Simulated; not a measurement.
# Os4S8, PBE: a self-consistent calculation at fixed positions

Program: an electronic-structure code (development build), plane waves with its own PAW datasets. The cell is disordered. It was generated, and needn't be a real material.

## Input

Lengths are in Å, energies in eV and positions fractional. Keys for the starting density, mixing and convergence are left out.

```yaml
crystal:
  lattice:
    - [6.258744, 0.33927, -0.535889]
    - [-1.087897, 5.366761, 0.362406]
    - [-0.305816, -0.560141, 5.889474]
  atoms:
    - { symbol: Os, position: [0.415145, 0.190901, 0.808866] }
    - { symbol: Os, position: [0.59847, 0.636465, 0.631142] }
    - { symbol: Os, position: [0.216833, 0.137684, 0.19048] }
    - { symbol: Os, position: [0.845479, 0.828325, 0.283902] }
    - { symbol: S, position: [0.801468, 0.259656, 0.062342] }
    - { symbol: S, position: [0.057695, 0.205157, 0.546786] }
    - { symbol: S, position: [0.342027, 0.722064, 0.932532] }
    - { symbol: S, position: [0.917688, 0.935336, 0.864572] }
    - { symbol: S, position: [0.696015, 0.111888, 0.564884] }
    - { symbol: S, position: [0.238, 0.747293, 0.432625] }
    - { symbol: S, position: [0.998898, 0.558732, 0.72861] }
    - { symbol: S, position: [0.536099, 0.475708, 0.188069] }
kpoints:
  mp_grid: { grid: [3, 4, 3], shift: [0.0, 0.0, 0.0] }
magnetization:
  spin_polarized: false
scf:
  occupations: { method: fermi_dirac }
  lower_state_search: "off"
hamiltonian:
  pseudopotentials: { kind: paw }
  xc: pbe
basis:
  ecutwfc: 420
```

## Result

- Free energy: -52741.9460 eV per cell, -4395.1622 eV per atom (its zero depends on the PAW datasets)
- Energy extrapolated to zero smearing: -52741.7695 eV per cell
- Valence electrons: 112
- k-points at the start of the run: 19
- Spin: not polarised

Electrons near each atom are the smooth valence density's integral over a sphere (radii in Å: Os 1.40, S 1.32). The spheres may overlap, only waves up to 11 Å⁻¹ are summed, and the values aren't ionic charges.

| Atom | Electrons |
|---|---|
| Os 1 | 14.62 |
| Os 2 | 14.61 |
| Os 3 | 14.63 |
| Os 4 | 14.60 |
| S 5 | 5.25 |
| S 6 | 5.50 |
| S 7 | 5.24 |
| S 8 | 5.45 |
| S 9 | 5.41 |
| S 10 | 5.21 |
| S 11 | 5.36 |
| S 12 | 5.39 |

Long-wave Fourier components of the smooth valence density, as the integral over the cell of the density times exp(-iG·r), in electrons:

| h k l | d, Å | Re | Im |
|---|---|---|---|
| 1 0 0 | 6.154 | -5.95 | 0.93 |
| 0 0 1 | 5.860 | -2.46 | 2.03 |
| 0 1 0 | 5.422 | 10.0 | -0.81 |
| 1 0 -1 | 4.590 | 0.53 | 7.06 |
| 1 -1 0 | 4.420 | 28.3 | -9.90 |
| 0 1 -1 | 4.059 | 2.17 | -2.31 |
| 1 0 1 | 3.966 | -1.79 | -25.3 |
| 0 1 1 | 3.905 | 8.10 | -22.1 |
| 1 1 0 | 3.789 | -6.25 | -1.88 |
| 1 -1 -1 | 3.659 | -2.77 | 3.99 |
| 1 -1 1 | 3.411 | -2.93 | -19.3 |
| 1 1 -1 | 3.365 | -0.22 | 4.92 |
| 2 0 0 | 3.077 | -3.82 | 5.52 |
| 1 1 1 | 3.025 | -0.74 | 2.18 |

This state isn't known to be the ground state.
